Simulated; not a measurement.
# Fe2Ni4, a composed functional: a self-consistent calculation at fixed positions

Program: an electronic-structure code (development build), plane waves with its own PAW datasets. The cell is a known structure type with other elements put in, then strained and with its atoms displaced. It was generated, and needn't be a real material.

## Input

Lengths are in Å, energies in eV and positions fractional. Keys for the starting density, mixing and convergence are left out.

```yaml
crystal:
  lattice:
    - [0.020131, 3.041402, 3.097792]
    - [3.065724, 0.034628, 3.083295]
    - [3.09573, 3.056912, 0.004621]
  atoms:
    - { symbol: Fe, position: [0.986474, 0.027292, 0.969594] }
    - { symbol: Fe, position: [0.248772, 0.247251, 0.243136] }
    - { symbol: Ni, position: [0.607809, 0.656376, 0.596766] }
    - { symbol: Ni, position: [0.088366, 0.642315, 0.617736] }
    - { symbol: Ni, position: [0.642455, 0.619461, 0.134258] }
    - { symbol: Ni, position: [0.649777, 0.126897, 0.599088] }
kpoints:
  mp_grid: { grid: [5, 5, 5], shift: [0.0, 0.0, 0.5] }
magnetization:
  spin_polarized: false
scf:
  occupations: { method: fermi_dirac }
  lower_state_search: "off"
hamiltonian:
  pseudopotentials: { kind: paw }
  xc: { exchange: b88, correlation: pbe }
basis:
  ecutwfc: 420
```

## Result

- Free energy: -32362.7360 eV per cell, -5393.7893 eV per atom (its zero depends on the PAW datasets)
- Energy extrapolated to zero smearing: -32362.4976 eV per cell
- Valence electrons: 104
- k-points at the start of the run: 63
- Spin: not polarised

Electrons near each atom are the smooth valence density's integral over a sphere (radii in Å: Fe 1.40, Ni 1.38). The spheres may overlap, only waves up to 11 Å⁻¹ are summed, and the values aren't ionic charges.

| Atom | Electrons |
|---|---|
| Fe 1 | 16.09 |
| Fe 2 | 16.07 |
| Ni 3 | 19.05 |
| Ni 4 | 19.11 |
| Ni 5 | 19.07 |
| Ni 6 | 19.16 |

Long-wave Fourier components of the smooth valence density, as its integral over the cell times exp(-iG·r), in electrons:

| h k l | d, Å | Re | Im |
|---|---|---|---|
| 1 1 1 | 3.560 | -9.55 | -6.11 |
| 0 0 1 | 3.553 | -12.2 | 5.72 |
| 1 0 0 | 3.529 | -4.18 | 13.3 |
| 0 1 0 | 3.506 | -5.22 | 8.44 |
| 1 1 0 | 3.088 | -1.67 | -1.51 |
| 0 1 1 | 3.070 | -2.88 | -0.61 |
| 1 0 1 | 3.031 | 2.09 | 2.42 |
| 1 0 -1 | 2.181 | 17.7 | -7.06 |
| 1 1 2 | 2.175 | 17.9 | 6.95 |
| 1 2 1 | 2.174 | 18.0 | 1.12 |
| 2 1 1 | 2.170 | 18.5 | -8.58 |
| 0 1 -1 | 2.157 | 16.7 | -8.30 |
| 1 -1 0 | 2.140 | 17.6 | 1.81 |
| 2 2 1 | 1.863 | 24.3 | -19.0 |

This state isn't known to be the ground state.
